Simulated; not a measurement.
# O3SrHf, PBE: a self-consistent calculation at fixed positions

Program: an electronic-structure code (development build), plane waves with its own PAW datasets. The cell is strained, with displaced atoms. It was generated, and needn't be a real material.

## Input

Lengths are in Å, energies in eV and positions fractional. Keys for the starting density, mixing and convergence are left out.

```yaml
crystal:
  lattice:
    - [4.062031, 0.007381, -0.013151]
    - [0.007381, 4.119347, -0.016317]
    - [-0.013151, -0.016317, 4.102359]
  atoms:
    - { symbol: O, position: [0.537989, 0.994429, 0.018457] }
    - { symbol: O, position: [0.960342, 0.521525, 0.018935] }
    - { symbol: O, position: [0.033103, 0.964456, 0.543844] }
    - { symbol: Sr, position: [0.517138, 0.489453, 0.532475] }
    - { symbol: Hf, position: [0.02212, 0.06356, 0.016622] }
kpoints:
  mp_grid: { grid: [5, 5, 5], shift: [0.5, 0.0, 0.0] }
magnetization:
  spin_polarized: false
scf:
  occupations: { method: fermi_dirac }
  lower_state_search: "off"
hamiltonian:
  pseudopotentials: { kind: paw }
  xc: pbe
basis:
  ecutwfc: 420
```

## Result

- Free energy: -20976.1541 eV per cell, -4195.2308 eV per atom (its zero depends on the PAW datasets)
- Energy extrapolated to zero smearing: -20976.1541 eV per cell
- Valence electrons: 54
- k-points at the start of the run: 63
- Spin: not polarised

Electrons near each atom are the smooth valence density's integral over a sphere (radii in Å: O 0.95, Sr 1.40, Hf 1.40). The spheres may overlap, only waves up to 11 Å⁻¹ are summed, and the values aren't ionic charges.

| Atom | Electrons |
|---|---|
| O 1 | 5.77 |
| O 2 | 5.78 |
| O 3 | 5.75 |
| Sr 4 | 8.00 |
| Hf 5 | 24.78 |

Long-wave Fourier components of the smooth valence density, as the integral over the cell of the density times exp(-iG·r), in electrons:

| h k l | d, Å | Re | Im |
|---|---|---|---|
| 0 1 0 | 4.119 | 17.8 | -6.29 |
| 0 0 1 | 4.102 | 19.6 | -0.65 |
| 1 0 0 | 4.062 | 19.1 | -0.67 |
| 0 1 -1 | 2.918 | 16.7 | -5.21 |
| 1 1 0 | 2.897 | 14.7 | -8.47 |
| 1 0 -1 | 2.896 | 16.7 | 1.69 |
| 0 1 1 | 2.895 | 14.9 | -7.84 |
| 1 -1 0 | 2.887 | 16.3 | 1.27 |
| 1 0 1 | 2.877 | 16.9 | -1.23 |
| 1 1 -1 | 2.378 | -1.07 | -8.32 |
| 1 -1 1 | 2.362 | 1.35 | 6.35 |
| 1 -1 -1 | 2.360 | -0.42 | 4.44 |
| 1 1 1 | 2.355 | -2.46 | -5.75 |
| 0 2 0 | 2.060 | 20.4 | -7.96 |

This state isn't known to be the ground state.
